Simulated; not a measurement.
# Nd2Pd6B2, PBE: a self-consistent calculation at fixed positions

Program: an electronic-structure code (development build), plane waves with its own PAW datasets. The cell is a known structure type with other elements put in, at an estimated volume. It was generated, and needn't be a real material.

## Input

Lengths are in Å, energies in eV and positions fractional. Keys for the starting density, mixing and convergence are left out.

```yaml
crystal:
  lattice:
    - [4.09125414, 4.09125414, 0.0]
    - [0.0, 4.09125414, 4.09125414]
    - [4.09125414, 0.0, 4.09125414]
  atoms:
    - { symbol: Nd, position: [0.0, 0.0, 0.0], spin: 3.0 }
    - { symbol: Nd, position: [0.5, 0.5, 0.5], spin: -3.0 }
    - { symbol: Pd, position: [0.0, 0.5, 0.0], spin: 1.0 }
    - { symbol: Pd, position: [0.5, 0.0, 0.5], spin: -1.0 }
    - { symbol: Pd, position: [0.0, 0.0, 0.5], spin: 1.0 }
    - { symbol: Pd, position: [0.5, 0.5, 0.0], spin: -1.0 }
    - { symbol: Pd, position: [0.0, 0.5, 0.5], spin: 1.0 }
    - { symbol: Pd, position: [0.5, 0.0, 0.0], spin: -1.0 }
    - { symbol: B, position: [0.25, 0.25, 0.25] }
    - { symbol: B, position: [0.75, 0.75, 0.75] }
kpoints:
  mp_grid: { grid: [4, 4, 4], shift: [0.0, 0.0, 0.0] }
magnetization:
  spin_polarized: true
scf:
  occupations: { method: fermi_dirac, width: 0.1262 }
hamiltonian:
  pseudopotentials: { kind: paw }
  xc: pbe
basis:
  ecutwfc: 420
```

## Result

- Free energy: -56813.2230 eV per cell, -5681.3223 eV per atom (its zero depends on the PAW datasets)
- Energy extrapolated to zero smearing: -56812.8577 eV per cell
- Valence electrons: 142
- k-points at the start of the run: 13
- Spin: collinear
- Total spin moment of the cell: about 0.0 μB

Electrons near each atom are the smooth valence density's integral over a sphere (radii in Å: Nd 1.40, Pd 1.40, B 1.15). The spheres may overlap, only waves up to 11 Å⁻¹ are summed, and the values aren't ionic charges. The spin moments are the program's own, from other spheres that don't overlap.

| Atom | Electrons | Spin moment, μB |
|---|---|---|
| Nd 1 | 11.84 | 3.19 |
| Nd 2 | 11.84 | -3.19 |
| Pd 3 | 17.81 | 0.00 |
| Pd 4 | 17.81 | 0.00 |
| Pd 5 | 17.81 | 0.00 |
| Pd 6 | 17.81 | 0.00 |
| Pd 7 | 17.81 | 0.00 |
| Pd 8 | 17.81 | 0.00 |
| B 9 | 3.60 | 0.00 |
| B 10 | 3.60 | 0.00 |

Long-wave Fourier components of the smooth valence density, as its integral over the cell times exp(-iG·r), in electrons:

| h k l | d, Å | Re | Im |
|---|---|---|---|
| 1 0 1 | 4.091 | -14.0 | 0.00 |
| 1 1 0 | 4.091 | -14.0 | 0.00 |
| 0 1 1 | 4.091 | -14.0 | 0.00 |
| 0 1 -1 | 2.893 | -7.45 | 0.00 |
| 1 0 -1 | 2.893 | -7.45 | 0.00 |
| 1 1 2 | 2.893 | -7.45 | 0.00 |
| 1 2 1 | 2.893 | -7.45 | 0.00 |
| 1 -1 0 | 2.893 | -7.45 | 0.00 |
| 2 1 1 | 2.893 | -7.45 | 0.00 |
| 0 2 0 | 2.362 | 62.7 | 0.00 |
| 2 0 0 | 2.362 | 62.7 | 0.00 |
| 2 2 2 | 2.362 | 62.7 | 0.00 |
| 0 0 2 | 2.362 | 62.7 | 0.00 |
| 2 0 2 | 2.046 | 53.5 | 0.00 |

This state isn't known to be the ground state. An open f shell has many self-consistent states, and a run often ends in a higher one.
